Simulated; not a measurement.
# BrCdCl3, a composed functional: a self-consistent calculation at fixed positions

Program: an electronic-structure code (development build), plane waves with its own PAW datasets. The cell is a known structure type with other elements put in, at an estimated volume. It was generated, and needn't be a real material.

## Input

Lengths are in Å, energies in eV and positions fractional. Keys for the starting density, mixing and convergence are left out.

```yaml
crystal:
  lattice:
    - [5.042937, 0.0, 0.0]
    - [0.0, 5.042937, 0.0]
    - [0.0, 0.0, 5.042937]
  atoms:
    - { symbol: Br, position: [0.0, 0.0, 0.0] }
    - { symbol: Cd, position: [0.5, 0.5, 0.5] }
    - { symbol: Cl, position: [0.0, 0.5, 0.5] }
    - { symbol: Cl, position: [0.5, 0.0, 0.5] }
    - { symbol: Cl, position: [0.5, 0.5, 0.0] }
kpoints:
  mp_grid: { grid: [4, 4, 4], shift: [0.0, 0.0, 0.0] }
magnetization:
  spin_polarized: false
scf:
  occupations: { method: fermi_dirac }
  lower_state_search: "off"
hamiltonian:
  pseudopotentials: { kind: paw }
  xc: { exchange: { slater: 0.87, pbe: 0.13 }, correlation: vwn5 }
basis:
  ecutwfc: 420
```

## Result

- Free energy: -14008.9118 eV per cell, -2801.7824 eV per atom (its zero depends on the PAW datasets)
- Energy extrapolated to zero smearing: -14008.7768 eV per cell
- Valence electrons: 48
- k-points at the start of the run: 10
- Spin: not polarised

Electrons near each atom are the smooth valence density's integral over a sphere (radii in Å: Br 1.40, Cd 1.40, Cl 1.28). The spheres may overlap, only waves up to 11 Å⁻¹ are summed, and the values aren't ionic charges.

| Atom | Electrons |
|---|---|
| Br 1 | 5.65 |
| Cd 2 | 18.76 |
| Cl 3 | 6.12 |
| Cl 4 | 6.12 |
| Cl 5 | 6.12 |

Long-wave Fourier components of the smooth valence density, as its integral over the cell times exp(-iG·r), in electrons:

| h k l | d, Å | Re | Im |
|---|---|---|---|
| 0 0 1 | 5.043 | -17.3 | 0.00 |
| 0 1 0 | 5.043 | -17.3 | 0.00 |
| 1 0 0 | 5.043 | -17.3 | 0.00 |
| 0 1 1 | 3.566 | 14.1 | 0.00 |
| 0 1 -1 | 3.566 | 14.1 | 0.00 |
| 1 0 1 | 3.566 | 14.1 | 0.00 |
| 1 0 -1 | 3.566 | 14.1 | 0.00 |
| 1 1 0 | 3.566 | 14.1 | 0.00 |
| 1 -1 0 | 3.566 | 14.1 | 0.00 |
| 1 1 1 | 2.912 | -0.63 | 0.00 |
| 1 1 -1 | 2.912 | -0.63 | 0.00 |
| 1 -1 1 | 2.912 | -0.63 | 0.00 |
| 1 -1 -1 | 2.912 | -0.63 | 0.00 |
| 0 0 2 | 2.522 | 21.4 | 0.00 |

This state isn't known to be the ground state.
